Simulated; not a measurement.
# Be3Te6, r2SCAN: a self-consistent calculation at fixed positions

Program: an electronic-structure code (development build), plane waves with its own PAW datasets. The cell is a known structure type with other elements put in, at an estimated volume. It was generated, and needn't be a real material.

## Input

Lengths are in Å, energies in eV and positions fractional. Keys for the starting density, mixing and convergence are left out.

```yaml
crystal:
  lattice:
    - [3.300151, 5.716024, 0.0]
    - [-3.300151, 5.716024, 0.0]
    - [0.0, 0.0, 7.246863]
  atoms:
    - { symbol: Be, position: [0.5, 0.5, 0.0] }
    - { symbol: Be, position: [0.5, 0.0, 0.33333] }
    - { symbol: Be, position: [0.0, 0.5, 0.66667] }
    - { symbol: Te, position: [0.211, 0.211, 0.5] }
    - { symbol: Te, position: [0.789, 0.422, 0.83333] }
    - { symbol: Te, position: [0.578, 0.211, 0.16667] }
    - { symbol: Te, position: [0.789, 0.789, 0.5] }
    - { symbol: Te, position: [0.211, 0.578, 0.83333] }
    - { symbol: Te, position: [0.422, 0.789, 0.16667] }
kpoints:
  mp_grid: { grid: [3, 3, 3], shift: [0.0, 0.0, 0.0] }
magnetization:
  spin_polarized: false
scf:
  occupations: { method: fermi_dirac, width: 0.0655 }
  lower_state_search: "off"
hamiltonian:
  pseudopotentials: { kind: paw }
  xc: r2scan
basis:
  ecutwfc: 500
```

## Result

- Free energy: -42240.9175 eV per cell, -4693.4353 eV per atom (its zero depends on the PAW datasets)
- Energy extrapolated to zero smearing: -42240.8840 eV per cell
- Valence electrons: 102
- k-points at the start of the run: 6
- Spin: not polarised

Electrons near each atom are the smooth valence density's integral over a sphere (radii in Å: Be 1.31, Te 1.40). The spheres may overlap, only waves up to 11 Å⁻¹ are summed, and the values aren't ionic charges.

| Atom | Electrons |
|---|---|
| Be 1 | 3.30 |
| Be 2 | 3.30 |
| Be 3 | 3.30 |
| Te 4 | 14.31 |
| Te 5 | 14.31 |
| Te 6 | 14.31 |
| Te 7 | 14.31 |
| Te 8 | 14.31 |
| Te 9 | 14.31 |

Long-wave Fourier components of the smooth valence density, as its integral over the cell times exp(-iG·r), in electrons:

| h k l | d, Å | Re | Im |
|---|---|---|---|
| 0 1 0 | 5.716 | -12.1 | 0.00 |
| 1 0 0 | 5.716 | -12.1 | 0.00 |
| 1 1 0 | 5.716 | -12.1 | 0.00 |
| 0 1 1 | 4.488 | -15.0 | -25.9 |
| 0 1 -1 | 4.488 | -15.0 | 25.9 |
| 1 0 1 | 4.488 | -15.0 | 25.9 |
| 1 0 -1 | 4.488 | -15.0 | -25.9 |
| 1 1 1 | 4.488 | 29.9 | 0.00 |
| 1 1 -1 | 4.488 | 29.9 | 0.00 |
| 1 2 0 | 3.300 | -7.66 | 0.00 |
| 1 -1 0 | 3.300 | -7.66 | 0.00 |
| 2 1 0 | 3.300 | -7.66 | 0.00 |
| 0 1 2 | 3.060 | 10.0 | -17.4 |
| 0 1 -2 | 3.060 | 10.0 | 17.4 |

This state isn't known to be the ground state.
